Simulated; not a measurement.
# Fe4Cu2Ga2, r2SCAN: a self-consistent calculation at fixed positions

Program: an electronic-structure code (development build), plane waves with its own PAW datasets. The cell is a known structure type with other elements put in, at an estimated volume. It was generated, and needn't be a real material.

## Input

Lengths are in Å, energies in eV and positions fractional. Keys for the starting density, mixing and convergence are left out.

```yaml
crystal:
  lattice:
    - [2.950947, 5.901894, 2.950947]
    - [2.950947, 0.0, 2.950947]
    - [-2.950947, 0.0, 2.950947]
  atoms:
    - { symbol: Fe, position: [0.25, 0.25, 0.0] }
    - { symbol: Fe, position: [0.75, 0.25, 0.5] }
    - { symbol: Fe, position: [0.25, 0.75, 0.5] }
    - { symbol: Fe, position: [0.75, 0.75, 0.0] }
    - { symbol: Cu, position: [0.0, 0.0, 0.0] }
    - { symbol: Cu, position: [0.5, 0.0, 0.5] }
    - { symbol: Ga, position: [0.0, 0.5, 0.5] }
    - { symbol: Ga, position: [0.5, 0.5, 0.0] }
kpoints:
  mp_grid: { grid: [3, 5, 4], shift: [0.5, 0.0, 0.0] }
magnetization:
  spin_polarized: true
  magnetic_field: 344.97
scf:
  occupations: { method: fermi_dirac }
hamiltonian:
  pseudopotentials: { kind: paw }
  xc: r2scan
basis:
  ecutwfc: 500
```

## Result

- Free energy: -38786.0076 eV per cell, -4848.2509 eV per atom (its zero depends on the PAW datasets)
- Energy extrapolated to zero smearing: -38785.9153 eV per cell
- Valence electrons: 128
- k-points at the start of the run: 24
- Spin: collinear
- Total spin moment of the cell: about 11.2 μB

Electrons near each atom are the smooth valence density's integral over a sphere (radii in Å: Fe 1.40, Cu 1.40, Ga 1.40). The spheres may overlap, only waves up to 11 Å⁻¹ are summed, and the values aren't ionic charges. The spin moments are the program's own, from other spheres that don't overlap.

| Atom | Electrons | Spin moment, μB |
|---|---|---|
| Fe 1 | 15.78 | 2.90 |
| Fe 2 | 15.78 | 2.90 |
| Fe 3 | 15.78 | 2.90 |
| Fe 4 | 15.78 | 2.90 |
| Cu 5 | 18.86 | 0.06 |
| Cu 6 | 18.86 | 0.06 |
| Ga 7 | 12.46 | -0.09 |
| Ga 8 | 12.46 | -0.09 |

Long-wave Fourier components of the smooth valence density, as the integral over the cell of the density times exp(-iG·r), in electrons:

| h k l | d, Å | Re | Im |
|---|---|---|---|
| 0 1 0 | 3.408 | 11.3 | 0.00 |
| 1 0 1 | 3.408 | 11.3 | 0.00 |
| 1 0 -1 | 3.408 | 11.3 | 0.00 |
| 2 1 0 | 3.408 | 11.3 | 0.00 |
| 1 1 1 | 2.951 | 1.82 | 0.00 |
| 1 1 -1 | 2.951 | 1.82 | 0.00 |
| 2 0 0 | 2.951 | 1.81 | 0.00 |
| 2 2 0 | 2.087 | 72.5 | 0.00 |
| 0 0 2 | 2.087 | 72.5 | 0.00 |
| 1 -1 1 | 2.087 | 72.5 | 0.00 |
| 1 -1 -1 | 2.087 | 72.5 | 0.00 |
| 3 1 1 | 2.087 | 72.5 | 0.00 |
| 3 1 -1 | 2.087 | 72.5 | 0.00 |
| 1 2 -1 | 1.780 | 8.01 | 0.00 |

This state isn't known to be the ground state.
